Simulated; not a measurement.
# V2P2As, r2SCAN: a self-consistent calculation at fixed positions

Program: an electronic-structure code (development build), plane waves with its own PAW datasets. The cell is a crystal's, with a point defect. It was generated, and needn't be a real material.

## Input

Lengths are in Å, energies in eV and positions fractional. Keys for the starting density, mixing and convergence are left out.

```yaml
crystal:
  lattice:
    - [1.761631, 3.078859, 0.007285]
    - [-1.716941, 3.053058, -0.012023]
    - [0.037765, -0.005351, 6.748017]
  atoms:
    - { symbol: V, position: [0.016039, 0.989981, 0.980761] }
    - { symbol: V, position: [0.001868, 0.953805, 0.489213] }
    - { symbol: P, position: [0.354129, 0.336443, 0.271511] }
    - { symbol: P, position: [0.667525, 0.680902, 0.745717] }
    - { symbol: As, position: [0.365835, 0.284269, 0.76782] }
kpoints:
  mp_grid: { grid: [6, 6, 3], shift: [0.5, 0.0, 0.5] }
magnetization:
  spin_polarized: false
scf:
  occupations: { method: fermi_dirac }
  lower_state_search: "off"
hamiltonian:
  pseudopotentials: { kind: paw }
  xc: r2scan
basis:
  ecutwfc: 500
```

## Result

- Free energy: -12211.2345 eV per cell, -2442.2469 eV per atom (its zero depends on the PAW datasets)
- Energy extrapolated to zero smearing: -12211.1437 eV per cell
- Valence electrons: 51
- k-points at the start of the run: 54
- Spin: not polarised

Electrons near each atom are the smooth valence density's integral over a sphere (radii in Å: V 1.40, P 1.39, As 1.40). The spheres may overlap, only waves up to 11 Å⁻¹ are summed, and the values aren't ionic charges.

| Atom | Electrons |
|---|---|
| V 1 | 12.33 |
| V 2 | 12.24 |
| P 3 | 4.58 |
| P 4 | 6.51 |
| As 5 | 15.72 |

Long-wave Fourier components of the smooth valence density, as its integral over the cell times exp(-iG·r), in electrons:

| h k l | d, Å | Re | Im |
|---|---|---|---|
| 0 0 1 | 6.748 | 0.80 | 14.1 |
| 0 0 2 | 3.374 | 2.69 | 6.42 |
| 1 1 0 | 3.066 | 8.82 | 10.5 |
| 1 0 0 | 3.045 | 7.98 | -8.35 |
| 0 1 0 | 3.006 | 12.5 | -6.76 |
| 1 1 -1 | 2.793 | 4.67 | 3.71 |
| 1 1 1 | 2.789 | -5.16 | -7.29 |
| 1 0 1 | 2.784 | 4.10 | -7.13 |
| 1 0 -1 | 2.766 | -5.34 | 4.37 |
| 0 1 -1 | 2.757 | -6.53 | -1.30 |
| 0 1 1 | 2.736 | 6.98 | -4.02 |
| 1 1 -2 | 2.271 | 19.8 | -6.23 |
| 1 0 2 | 2.270 | 20.6 | 6.24 |
| 1 1 2 | 2.267 | 16.0 | -3.44 |

This state isn't known to be the ground state.
